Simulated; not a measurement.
# Cu2Br4, PBE +U: a self-consistent calculation at fixed positions

Program: an electronic-structure code (development build), plane waves with its own PAW datasets. The cell matches entry 8101226 of the Crystallography Open Database, at 1.007 times its volume per atom.

## Input

Lengths are in Å, energies in eV and positions fractional. Keys for the starting density, mixing and convergence are left out.

```yaml
crystal:
  lattice:
    - [3.61335021, 1.74122022, 0.0]
    - [3.61335021, -1.74122022, 0.0]
    - [6.98075845, 0.0, -12.28338597]
  atoms:
    - { symbol: Cu, position: [0.0, 0.0, 0.0], spin: 1.0 }
    - { symbol: Cu, position: [0.0, 0.0, 0.5], spin: -1.0 }
    - { symbol: Br, position: [0.72883, 0.72883, 0.380565] }
    - { symbol: Br, position: [0.72883, 0.72883, 0.880565] }
    - { symbol: Br, position: [0.27117, 0.27117, 0.119435] }
    - { symbol: Br, position: [0.27117, 0.27117, 0.619435] }
kpoints:
  mp_grid: { grid: [6, 6, 2], shift: [0.0, 0.0, 0.0] }
magnetization:
  spin_polarized: true
scf:
  occupations: { method: fermi_dirac }
hamiltonian:
  pseudopotentials: { kind: paw }
  xc: pbe
  hubbard: { projectors: atomic, sites: [{ species: Cu, l: d, u_eff: 2.22 }] }
basis:
  ecutwfc: 420
```

## Result

- Free energy: -24384.3772 eV per cell, -4064.0629 eV per atom (its zero depends on the PAW datasets)
- Energy extrapolated to zero smearing: -24384.3228 eV per cell
- Valence electrons: 66
- k-points at the start of the run: 26
- Spin: collinear
- Total spin moment of the cell: about 0.0 μB

Electrons near each atom are the smooth valence density's integral over a sphere (radii in Å: Cu 1.40, Br 1.40). The spheres may overlap, only waves up to 11 Å⁻¹ are summed, and the values aren't ionic charges. The spin moments are the program's own, from other spheres that don't overlap.

| Atom | Electrons | Spin moment, μB |
|---|---|---|
| Cu 1 | 18.46 | 0.24 |
| Cu 2 | 18.46 | -0.24 |
| Br 3 | 6.06 | -0.10 |
| Br 4 | 6.06 | 0.10 |
| Br 5 | 6.06 | 0.10 |
| Br 6 | 6.06 | -0.10 |

Long-wave Fourier components of the smooth valence density, as its integral over the cell times exp(-iG·r), in electrons:

| h k l | d, Å | Re | Im |
|---|---|---|---|
| 0 0 2 | 6.142 | 36.7 | 0.00 |
| 1 1 2 | 3.613 | 34.1 | 0.00 |
| 1 1 0 | 3.142 | 17.8 | 0.00 |
| 1 1 4 | 3.087 | 40.9 | 0.00 |
| 0 0 4 | 3.071 | 17.7 | 0.00 |
| 1 0 0 | 3.046 | 27.6 | 0.00 |
| 0 1 0 | 3.046 | 27.6 | 0.00 |
| 1 0 2 | 3.033 | 17.6 | 0.00 |
| 0 1 2 | 3.033 | 17.6 | 0.00 |
| 0 1 -2 | 2.501 | 33.9 | 0.00 |
| 1 0 -2 | 2.501 | 33.9 | 0.00 |
| 0 1 4 | 2.480 | 26.3 | 0.00 |
| 1 0 4 | 2.480 | 26.3 | 0.00 |
| 1 1 -2 | 2.363 | 23.3 | 0.00 |

This state isn't known to be the ground state.
